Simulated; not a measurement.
# Na2Br2Li4Te2, r2SCAN: a self-consistent calculation at fixed positions

Program: an electronic-structure code (development build), plane waves with its own PAW datasets. The cell is a stack of two films. It was generated, and needn't be a real material.

## Input

Lengths are in Å, energies in eV and positions fractional. Keys for the starting density, mixing and convergence are left out.

```yaml
crystal:
  lattice:
    - [4.494781, -0.009594, 0.027264]
    - [-2.255699, 3.885425, 0.004613]
    - [0.094199, 0.07279, 15.512004]
  atoms:
    - { symbol: Na, position: [0.639484, 0.854022, 0.155646] }
    - { symbol: Na, position: [0.312395, 0.133729, 0.372855] }
    - { symbol: Br, position: [0.275147, 0.221631, 0.070553] }
    - { symbol: Br, position: [0.995314, 0.477077, 0.247279] }
    - { symbol: Li, position: [0.24243, 0.950439, 0.626218] }
    - { symbol: Li, position: [0.953772, 0.353528, 0.922212] }
    - { symbol: Li, position: [0.934201, 0.307974, 0.493117] }
    - { symbol: Li, position: [0.582737, 0.6234, 0.762913] }
    - { symbol: Te, position: [0.638963, 0.694129, 0.559489] }
    - { symbol: Te, position: [0.238308, 0.996687, 0.845081] }
kpoints:
  mp_grid: { grid: [5, 5, 2], shift: [0.5, 0.0, 0.0] }
magnetization:
  spin_polarized: false
scf:
  occupations: { method: fermi_dirac }
  lower_state_search: "off"
hamiltonian:
  pseudopotentials: { kind: paw }
  xc: r2scan
basis:
  ecutwfc: 500
```

## Result

- Free energy: -23384.6893 eV per cell, -2338.4689 eV per atom (its zero depends on the PAW datasets)
- Energy extrapolated to zero smearing: -23384.6763 eV per cell
- Valence electrons: 76
- k-points at the start of the run: 26
- Spin: not polarised

Electrons near each atom are the smooth valence density's integral over a sphere (radii in Å: Na 1.40, Br 1.40, Li 1.40, Te 1.40). The spheres may overlap, only waves up to 11 Å⁻¹ are summed, and the values aren't ionic charges.

| Atom | Electrons |
|---|---|
| Na 1 | 8.27 |
| Na 2 | 8.13 |
| Br 3 | 6.13 |
| Br 4 | 6.09 |
| Li 5 | 2.58 |
| Li 6 | 2.45 |
| Li 7 | 2.61 |
| Li 8 | 2.50 |
| Te 9 | 14.24 |
| Te 10 | 14.18 |

Long-wave Fourier components of the smooth valence density, as its integral over the cell times exp(-iG·r), in electrons:

| h k l | d, Å | Re | Im |
|---|---|---|---|
| 0 0 1 | 15.511 | -2.69 | 1.56 |
| 0 0 2 | 7.755 | 1.09 | -0.58 |
| 0 0 3 | 5.170 | -20.7 | 9.31 |
| 1 -1 0 | 3.897 | 14.4 | -6.76 |
| 1 0 0 | 3.882 | -8.21 | -7.46 |
| 0 1 0 | 3.881 | 11.9 | 5.18 |
| 0 0 4 | 3.878 | -15.3 | -17.1 |
| 1 -1 1 | 3.784 | 2.56 | 2.40 |
| 1 0 1 | 3.780 | 10.2 | -9.92 |
| 1 -1 -1 | 3.774 | -16.2 | -5.62 |
| 0 1 1 | 3.773 | 1.17 | -2.31 |
| 0 1 -1 | 3.756 | 14.3 | -10.2 |
| 1 0 -1 | 3.752 | 1.06 | -8.31 |
| 1 0 2 | 3.493 | 18.2 | 14.4 |

This state isn't known to be the ground state.
